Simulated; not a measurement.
# Na4Cd2Ge2Be, PBE with spin-orbit coupling: a self-consistent calculation at fixed positions

Program: an electronic-structure code (development build), plane waves with its own PAW datasets. The cell is a crystal's, with a point defect. It was generated, and needn't be a real material.

## Input

Lengths are in Å, energies in eV and positions fractional. Keys for the starting density, mixing and convergence are left out.

```yaml
crystal:
  lattice:
    - [5.060952, -0.155161, -0.100219]
    - [-2.664849, 4.412861, -0.015363]
    - [-0.20307, -0.153188, 10.350454]
  atoms:
    - { symbol: Na, position: [0.306785, 0.628252, 0.412561] }
    - { symbol: Na, position: [0.627818, 0.312922, 0.92796] }
    - { symbol: Na, position: [0.435605, 0.723874, 0.119397] }
    - { symbol: Na, position: [0.619464, 0.272319, 0.585108] }
    - { symbol: Cd, position: [0.013988, 0.952487, 0.24389] }
    - { symbol: Cd, position: [0.044522, 0.034119, 0.765251] }
    - { symbol: Ge, position: [0.326799, 0.627532, 0.744474] }
    - { symbol: Ge, position: [0.676773, 0.271772, 0.263201] }
    - { symbol: Be, position: [0.041272, 0.866778, 0.012238] }
kpoints:
  mp_grid: { grid: [4, 4, 2], shift: [0.5, 0.0, 0.5] }
magnetization:
  noncollinear: true
  spin_orbit: true
scf:
  occupations: { method: fermi_dirac }
hamiltonian:
  pseudopotentials: { kind: paw_fr }
  xc: pbe
basis:
  ecutwfc: 420
```

## Result

- Free energy: -31140.8881 eV per cell, -3460.0987 eV per atom (its zero depends on the PAW datasets)
- Energy extrapolated to zero smearing: -31140.8364 eV per cell
- Valence electrons: 106
- k-points at the start of the run: 16
- Spin: spinor wavefunctions, with every site's spin moment under 0.01 μB

Electrons near each atom are the smooth valence density's integral over a sphere (radii in Å: Na 1.40, Cd 1.40, Ge 1.40, Be 1.31). The spheres may overlap, only waves up to 11 Å⁻¹ are summed, and the values aren't ionic charges.

| Atom | Electrons |
|---|---|
| Na 1 | 8.26 |
| Na 2 | 8.31 |
| Na 3 | 8.37 |
| Na 4 | 8.21 |
| Cd 5 | 18.75 |
| Cd 6 | 18.75 |
| Ge 7 | 12.67 |
| Ge 8 | 12.70 |
| Be 9 | 1.45 |

Long-wave Fourier components of the smooth valence density, as its integral over the cell times exp(-iG·r), in electrons:

| h k l | d, Å | Re | Im |
|---|---|---|---|
| 0 0 1 | 10.341 | 2.11 | -2.39 |
| 0 0 2 | 5.170 | -44.2 | 1.38 |
| 1 -1 0 | 4.486 | 6.47 | -2.77 |
| 0 1 0 | 4.327 | 12.2 | -2.54 |
| 1 0 0 | 4.248 | 2.14 | -5.43 |
| 1 -1 -1 | 4.145 | 13.6 | -8.67 |
| 1 -1 1 | 4.086 | -1.70 | 3.89 |
| 0 1 -1 | 4.038 | 1.54 | 6.50 |
| 1 0 -1 | 4.000 | -11.6 | 2.94 |
| 0 1 1 | 3.948 | 8.20 | -2.16 |
| 1 0 1 | 3.862 | 12.9 | 3.04 |
| 0 0 3 | 3.447 | -3.64 | 1.48 |
| 1 -1 -2 | 3.422 | -23.3 | -2.41 |
| 0 1 -2 | 3.372 | -27.6 | 0.06 |

This state isn't known to be the ground state.
